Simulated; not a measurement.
# GaF, a composed functional: a self-consistent calculation at fixed positions

Program: an electronic-structure code (development build), plane waves with its own PAW datasets. The cell is a known structure type with other elements put in, then strained and with its atoms displaced. It was generated, and needn't be a real material.

## Input

Lengths are in Å, energies in eV and positions fractional. Keys for the starting density, mixing and convergence are left out.

```yaml
crystal:
  lattice:
    - [-0.027155, 2.420999, 2.544485]
    - [2.440933, -0.020851, 2.538182]
    - [2.417592, 2.391355, 0.00249]
  atoms:
    - { symbol: Ga, position: [0.953323, 0.005555, 0.044259] }
    - { symbol: F, position: [0.320573, 0.241283, 0.226817] }
kpoints:
  mp_grid: { grid: [6, 6, 6], shift: [0.0, 0.0, 0.5] }
magnetization:
  spin_polarized: false
scf:
  occupations: { method: fermi_dirac }
  lower_state_search: "off"
hamiltonian:
  pseudopotentials: { kind: paw }
  xc: { exchange: { pbe: 0.59, rpbe: 0.41 }, correlation: pbe }
basis:
  ecutwfc: 420
```

## Result

- Free energy: -4593.3329 eV per cell, -2296.6664 eV per atom (its zero depends on the PAW datasets)
- Energy extrapolated to zero smearing: -4593.3320 eV per cell
- Valence electrons: 20
- k-points at the start of the run: 108
- Spin: not polarised

Electrons near each atom are the smooth valence density's integral over a sphere (radii in Å: Ga 1.40, F 0.96). The spheres may overlap, only waves up to 11 Å⁻¹ are summed, and the values aren't ionic charges.

| Atom | Electrons |
|---|---|
| Ga 1 | 12.19 |
| F 2 | 6.77 |

Long-wave Fourier components of the smooth valence density, as its integral over the cell times exp(-iG·r), in electrons:

| h k l | d, Å | Re | Im |
|---|---|---|---|
| 1 0 0 | 2.871 | 6.22 | -2.32 |
| 0 1 0 | 2.861 | 9.14 | -5.58 |
| 1 1 1 | 2.828 | 10.0 | 4.91 |
| 0 0 1 | 2.824 | 9.20 | -7.59 |
| 1 1 0 | 2.540 | 3.43 | 3.96 |
| 0 1 1 | 2.442 | 2.96 | -3.42 |
| 1 0 1 | 2.416 | 3.44 | 1.50 |
| 1 0 -1 | 1.762 | 8.13 | 1.47 |
| 1 2 1 | 1.759 | 9.64 | -0.98 |
| 2 1 1 | 1.754 | 8.65 | -0.49 |
| 0 1 -1 | 1.748 | 9.44 | 1.20 |
| 1 -1 0 | 1.736 | 8.82 | 0.37 |
| 1 1 2 | 1.700 | 9.08 | -2.11 |
| 2 1 0 | 1.524 | 6.70 | 4.69 |

This state isn't known to be the ground state.
